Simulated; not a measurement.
# YbAu2, r2SCAN: a self-consistent calculation at fixed positions

Program: an electronic-structure code (development build), plane waves with its own PAW datasets. The system is an isolated atom, molecule or cluster in a periodic box.

## Input

Lengths are in Å, energies in eV and positions fractional. Keys for the starting density, mixing and convergence are left out.

```yaml
crystal:
  lattice:
    - [14.056332, 0.0, 0.0]
    - [0.0, 14.056332, 0.0]
    - [0.0, 0.0, 14.056332]
  atoms:
    - { symbol: Yb, position: [0.5, 0.5, 0.5] }
    - { symbol: Au, position: [0.395800441, 0.5, 0.323069846] }
    - { symbol: Au, position: [0.5, 0.328262399, 0.609696696] }
kpoints:
  mp_grid: { grid: [1, 1, 1], shift: [0.0, 0.0, 0.0] }
magnetization:
  spin_polarized: false
scf:
  occupations: { method: gaussian, width: 0.0102 }
  lower_state_search: "off"
hamiltonian:
  pseudopotentials: { kind: paw }
  xc: r2scan
basis:
  ecutwfc: 500
```

## Result

- Free energy: -40129.3993 eV per cell, -13376.4664 eV per atom (its zero depends on the PAW datasets)
- Energy extrapolated to zero smearing: -40129.3993 eV per cell
- Valence electrons: 62
- k-points at the start of the run: 1
- Spin: not polarised

Electrons near each atom are the smooth valence density's integral over a sphere (radii in Å: Yb 1.40, Au 1.40). The spheres may overlap, only waves up to 11 Å⁻¹ are summed, and the values aren't ionic charges.

| Atom | Electrons |
|---|---|
| Yb 1 | 22.00 |
| Au 2 | 17.75 |
| Au 3 | 17.76 |

Long-wave Fourier components of the smooth valence density, as its integral over the cell times exp(-iG·r), in electrons:

| h k l | d, Å | Re | Im |
|---|---|---|---|
| 0 0 1 | 14.056 | -45.8 | -4.97 |
| 0 1 0 | 14.056 | -50.7 | -16.7 |
| 1 0 0 | 14.056 | -56.7 | -11.5 |
| 0 1 1 | 9.939 | 47.7 | 23.6 |
| 0 1 -1 | 9.939 | 27.0 | 1.69 |
| 1 0 1 | 9.939 | 33.1 | 6.54 |
| 1 0 -1 | 9.939 | 53.2 | 3.59 |
| 1 1 0 | 9.939 | 45.8 | 27.5 |
| 1 -1 0 | 9.939 | 45.8 | -5.05 |
| 1 1 1 | 8.115 | -35.3 | -24.6 |
| 1 1 -1 | 8.115 | -34.7 | -9.86 |
| 1 -1 1 | 8.115 | -15.1 | -0.01 |
| 1 -1 -1 | 8.115 | -54.8 | 14.7 |
| 0 0 2 | 7.028 | 14.4 | -3.07 |

This state isn't known to be the ground state.
